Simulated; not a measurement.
# ErH2, PBE: a self-consistent calculation at fixed positions

Program: an electronic-structure code (development build), plane waves with its own PAW datasets. The cell is a known structure type with other elements put in, then strained and with its atoms displaced. It was generated, and needn't be a real material.

## Input

Lengths are in Å, energies in eV and positions fractional. Keys for the starting density, mixing and convergence are left out.

```yaml
crystal:
  lattice:
    - [-0.006236, 2.592562, 2.633199]
    - [2.549821, 0.034965, 2.591998]
    - [2.610566, 2.612106, -0.02578]
  atoms:
    - { symbol: Er, position: [0.004782, 0.953066, 0.002255] }
    - { symbol: H, position: [0.199067, 0.277462, 0.285403] }
    - { symbol: H, position: [0.736802, 0.703686, 0.848801] }
kpoints:
  mp_grid: { grid: [6, 6, 6], shift: [0.5, 0.5, 0.5] }
magnetization:
  spin_polarized: false
scf:
  occupations: { method: fermi_dirac }
  lower_state_search: "off"
hamiltonian:
  pseudopotentials: { kind: paw }
  xc: pbe
basis:
  ecutwfc: 420
```

## Result

- Free energy: -12119.3440 eV per cell, -4039.7813 eV per atom (its zero depends on the PAW datasets)
- Energy extrapolated to zero smearing: -12119.0730 eV per cell
- Valence electrons: 24
- k-points at the start of the run: 108
- Spin: not polarised

Electrons near each atom are the smooth valence density's integral over a sphere (radii in Å: Er 1.40, H 0.66). The spheres may overlap, only waves up to 11 Å⁻¹ are summed, and the values aren't ionic charges.

| Atom | Electrons |
|---|---|
| Er 1 | 20.07 |
| H 2 | 0.70 |
| H 3 | 0.70 |

Long-wave Fourier components of the smooth valence density, as its integral over the cell times exp(-iG·r), in electrons:

| h k l | d, Å | Re | Im |
|---|---|---|---|
| 0 0 1 | 3.040 | 15.0 | -0.35 |
| 1 0 0 | 3.009 | 14.8 | -0.39 |
| 1 1 1 | 3.001 | 14.0 | 3.61 |
| 0 1 0 | 2.947 | 13.4 | 4.15 |
| 1 1 0 | 2.625 | 11.4 | 3.11 |
| 1 0 1 | 2.584 | 11.8 | -0.28 |
| 0 1 1 | 2.582 | 11.3 | 4.15 |
| 1 0 -1 | 1.865 | 10.2 | 0.36 |
| 2 1 1 | 1.847 | 9.96 | 2.08 |
| 1 1 2 | 1.846 | 9.77 | 1.73 |
| 0 1 -1 | 1.836 | 9.51 | 3.17 |
| 1 2 1 | 1.817 | 8.63 | 4.65 |
| 1 -1 0 | 1.808 | 9.36 | -2.78 |
| 1 1 -1 | 1.590 | 6.99 | 1.93 |

This state isn't known to be the ground state.
